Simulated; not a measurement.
# Ba4Bi4Zn2, HSE06: a self-consistent calculation at fixed positions

Program: an electronic-structure code (development build), plane waves with its own PAW datasets. The cell is strained, with displaced atoms. It was generated, and needn't be a real material.

## Input

Lengths are in Å, energies in eV and positions fractional. Keys for the starting density, mixing and convergence are left out.

```yaml
crystal:
  lattice:
    - [-0.016891, -0.025484, 7.075072]
    - [7.015876, -3.626343, 3.533555]
    - [7.038697, 3.638013, -3.567687]
  atoms:
    - { symbol: Ba, position: [0.247248, 0.081345, 0.649478] }
    - { symbol: Ba, position: [0.724281, 0.950293, 0.371525] }
    - { symbol: Ba, position: [0.253817, 0.650291, 0.07018] }
    - { symbol: Ba, position: [0.78329, 0.363004, 0.912364] }
    - { symbol: Bi, position: [0.299434, 0.782019, 0.439475] }
    - { symbol: Bi, position: [0.640538, 0.191547, 0.562341] }
    - { symbol: Bi, position: [0.246255, 0.379948, 0.852039] }
    - { symbol: Bi, position: [0.787968, 0.589822, 0.159867] }
    - { symbol: Zn, position: [0.278752, 0.484935, 0.502514] }
    - { symbol: Zn, position: [0.741243, 0.489581, 0.505284] }
kpoints:
  mp_grid: { grid: [2, 2, 2], shift: [0, 0, 0] }
magnetization:
  spin_polarized: false
scf:
  occupations: { method: cold, width: 0.1056 }
hamiltonian:
  pseudopotentials: { kind: paw }
  xc: hse06
basis:
  ecutwfc: 420
```

## Result

The hybrid ran on the mesh above. Its free energy and density were then corrected to a 4×3×3 mesh, by adding the change that a PBE run showed between the two meshes.

- Free energy: -80063.5305 eV per cell, -8006.3530 eV per atom (its zero depends on the PAW datasets)
- Valence electrons: 124
- k-points at the start of the run: 8
- Spin: not polarised

Electrons near each atom are the smooth valence density's integral over a sphere (radii in Å: Ba 1.40, Bi 1.40, Zn 1.40). The spheres may overlap, only waves up to 11 Å⁻¹ are summed, and the values aren't ionic charges.

| Atom | Electrons |
|---|---|
| Ba 1 | 7.36 |
| Ba 2 | 7.39 |
| Ba 3 | 7.38 |
| Ba 4 | 7.40 |
| Bi 5 | 13.09 |
| Bi 6 | 13.13 |
| Bi 7 | 12.99 |
| Bi 8 | 12.98 |
| Zn 9 | 11.40 |
| Zn 10 | 11.13 |

Long-wave Fourier components of the smooth valence density, as its integral over the cell times exp(-iG·r), in electrons:

| h k l | d, Å | Re | Im |
|---|---|---|---|
| 0 1 1 | 7.027 | 19.3 | 2.20 |
| 0 0 1 | 6.440 | -27.5 | 1.48 |
| 0 1 0 | 6.431 | -30.6 | -4.08 |
| 1 0 -1 | 6.332 | 0.77 | 2.02 |
| 1 1 0 | 6.307 | 5.21 | 3.51 |
| 1 1 -1 | 5.078 | -8.06 | -3.61 |
| 1 0 0 | 5.042 | -10.2 | -2.47 |
| 1 0 -2 | 4.125 | -23.3 | -3.10 |
| 1 2 0 | 4.107 | 17.8 | 11.0 |
| 1 -1 -1 | 4.101 | 15.1 | -2.29 |
| 1 1 1 | 4.092 | -20.6 | -5.89 |
| 0 1 2 | 3.936 | -13.3 | 0.57 |
| 0 2 1 | 3.930 | -17.6 | -1.54 |
| 1 -1 -2 | 3.915 | 3.51 | 1.31 |

This state isn't known to be the ground state.
